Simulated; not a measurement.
# Ti2Ge2Sm2, PBE: a self-consistent calculation at fixed positions

Program: an electronic-structure code (development build), plane waves with its own PAW datasets. The cell matches entry 1521590 of the Crystallography Open Database, at 1.045 times its volume per atom.

## Input

Lengths are in Å, energies in eV and positions fractional. Keys for the starting density, mixing and convergence are left out.

```yaml
crystal:
  lattice:
    - [-2.06940462, 2.06940462, 7.86465074]
    - [2.06940462, -2.06940462, 7.86465074]
    - [2.06940462, 2.06940462, -7.86465074]
  atoms:
    - { symbol: Ti, position: [0.5, 0.0, 0.5], spin: 1.0 }
    - { symbol: Ti, position: [0.0, 0.5, 0.5], spin: 1.0 }
    - { symbol: Ge, position: [0.134, 0.134, 0.0], spin: 0.0 }
    - { symbol: Ge, position: [0.866, 0.866, 0.0], spin: 0.0 }
    - { symbol: Sm, position: [0.323, 0.323, 0.0], spin: 5.0 }
    - { symbol: Sm, position: [0.677, 0.677, 0.0], spin: 5.0 }
kpoints:
  mp_grid: { grid: [5, 5, 6], shift: [0.5, 0.5, 0.0] }
magnetization:
  spin_polarized: true
scf:
  occupations: { method: methfessel_paxton, width: 0.0297 }
hamiltonian:
  pseudopotentials: { kind: paw }
  xc: pbe
basis:
  ecutwfc: 420
```

## Result

- Free energy: -30081.0010 eV per cell, -5013.5002 eV per atom (its zero depends on the PAW datasets)
- Energy extrapolated to zero smearing: -30081.0003 eV per cell
- Valence electrons: 84
- k-points at the start of the run: 48
- Spin: collinear
- Total spin moment of the cell: about 14.0 μB

Electrons near each atom are the smooth valence density's integral over a sphere (radii in Å: Ti 1.40, Ge 1.40, Sm 1.40). The spheres may overlap, only waves up to 11 Å⁻¹ are summed, and the values aren't ionic charges. The spin moments are the program's own, from other spheres that don't overlap.

| Atom | Electrons | Spin moment, μB |
|---|---|---|
| Ti 1 | 10.66 | 0.88 |
| Ti 2 | 10.66 | 0.88 |
| Ge 3 | 13.05 | -0.08 |
| Ge 4 | 13.05 | -0.08 |
| Sm 5 | 13.81 | 5.56 |
| Sm 6 | 13.81 | 5.56 |

Long-wave Fourier components of the smooth valence density, as its integral over the cell times exp(-iG·r), in electrons:

| h k l | d, Å | Re | Im |
|---|---|---|---|
| 1 1 -1 | 7.865 | 1.59 | 0.00 |
| 0 1 0 | 4.003 | 5.16 | 0.00 |
| 0 1 -1 | 4.003 | 5.16 | 0.00 |
| 1 0 0 | 4.003 | 5.16 | 0.00 |
| 1 0 -1 | 4.003 | 5.16 | 0.00 |
| 2 2 -2 | 3.932 | -9.99 | 0.00 |
| 1 2 -2 | 3.249 | 1.73 | 0.00 |
| 1 2 -1 | 3.249 | 1.72 | 0.00 |
| 2 1 -2 | 3.249 | 1.73 | 0.00 |
| 2 1 -1 | 3.249 | 1.72 | 0.00 |
| 0 0 1 | 2.927 | 22.0 | 0.00 |
| 1 -1 0 | 2.927 | 22.0 | 0.00 |
| 0 2 -1 | 2.743 | -25.2 | 0.00 |
| 1 1 0 | 2.743 | -25.2 | 0.00 |

This state isn't known to be the ground state. An open f shell has many self-consistent states, and a run often ends in a higher one.
